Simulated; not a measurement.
# SnHgK2Se4, a composed functional: a self-consistent calculation at fixed positions

Program: an electronic-structure code (development build), plane waves with its own PAW datasets. The cell matches entry 1535475 of the Crystallography Open Database, at 0.976 times its volume per atom.

## Input

Lengths are in Å, energies in eV and positions fractional. Keys for the starting density, mixing and convergence are left out.

```yaml
crystal:
  lattice:
    - [-4.001009, 4.001009, 3.446389]
    - [4.001009, -4.001009, 3.446389]
    - [4.001009, 4.001009, -3.446389]
  atoms:
    - { symbol: Sn, position: [0.5, 0.5, 0.0] }
    - { symbol: Hg, position: [0.0, 0.0, 0.0] }
    - { symbol: K, position: [0.5, 0.0, 0.5] }
    - { symbol: K, position: [0.0, 0.5, 0.5] }
    - { symbol: Se, position: [0.5641, 0.5641, 0.6556] }
    - { symbol: Se, position: [0.4359, 0.0915, 0.0] }
    - { symbol: Se, position: [0.9085, 0.9085, 0.3444] }
    - { symbol: Se, position: [0.0915, 0.4359, 0.0] }
kpoints:
  mp_grid: { grid: [2, 2, 2], shift: [0, 0, 0] }
magnetization:
  spin_polarized: false
scf:
  occupations: { method: methfessel_paxton, width: 0.0992 }
hamiltonian:
  pseudopotentials: { kind: paw }
  xc:
    exchange: pbe
    correlation: pbe
    exx: { coeff: 0.157, omega: 0.22 }
basis:
  ecutwfc: 420
```

## Result

The hybrid ran on the mesh above. Its free energy and density were then corrected to a 4×4×3 mesh, by adding the change that a PBE run showed between the two meshes.

- Free energy: -44804.9314 eV per cell, -5600.6164 eV per atom (its zero depends on the PAW datasets)
- Valence electrons: 116
- k-points at the start of the run: 4
- Spin: not polarised

Electrons near each atom are the smooth valence density's integral over a sphere (radii in Å: Sn 1.40, Hg 1.40, K 1.40, Se 1.40). The spheres may overlap, only waves up to 11 Å⁻¹ are summed, and the values aren't ionic charges.

| Atom | Electrons |
|---|---|
| Sn 1 | 12.31 |
| Hg 2 | 18.59 |
| K 3 | 7.82 |
| K 4 | 7.82 |
| Se 5 | 15.05 |
| Se 6 | 15.05 |
| Se 7 | 15.05 |
| Se 8 | 15.05 |

Long-wave Fourier components of the smooth valence density, as its integral over the cell times exp(-iG·r), in electrons:

| h k l | d, Å | Re | Im |
|---|---|---|---|
| 0 0 1 | 5.658 | 26.7 | 0.00 |
| 1 -1 0 | 5.658 | 26.7 | 0.00 |
| 0 1 0 | 5.222 | 3.38 | 0.00 |
| 0 1 -1 | 5.222 | 3.38 | 0.00 |
| 1 0 0 | 5.222 | 3.38 | 0.00 |
| 1 0 -1 | 5.222 | 3.38 | 0.00 |
| 1 -1 1 | 4.001 | 8.97 | 0.00 |
| 1 -1 -1 | 4.001 | 8.97 | 0.00 |
| 1 1 -1 | 3.446 | -12.8 | 0.00 |
| 1 -2 0 | 3.176 | 5.63 | -33.0 |
| 0 1 1 | 3.176 | 5.63 | -33.0 |
| 0 1 -2 | 3.176 | 5.63 | -33.0 |
| 1 0 1 | 3.176 | 5.63 | -33.0 |
| 1 0 -2 | 3.176 | 5.63 | -33.0 |

This state isn't known to be the ground state.
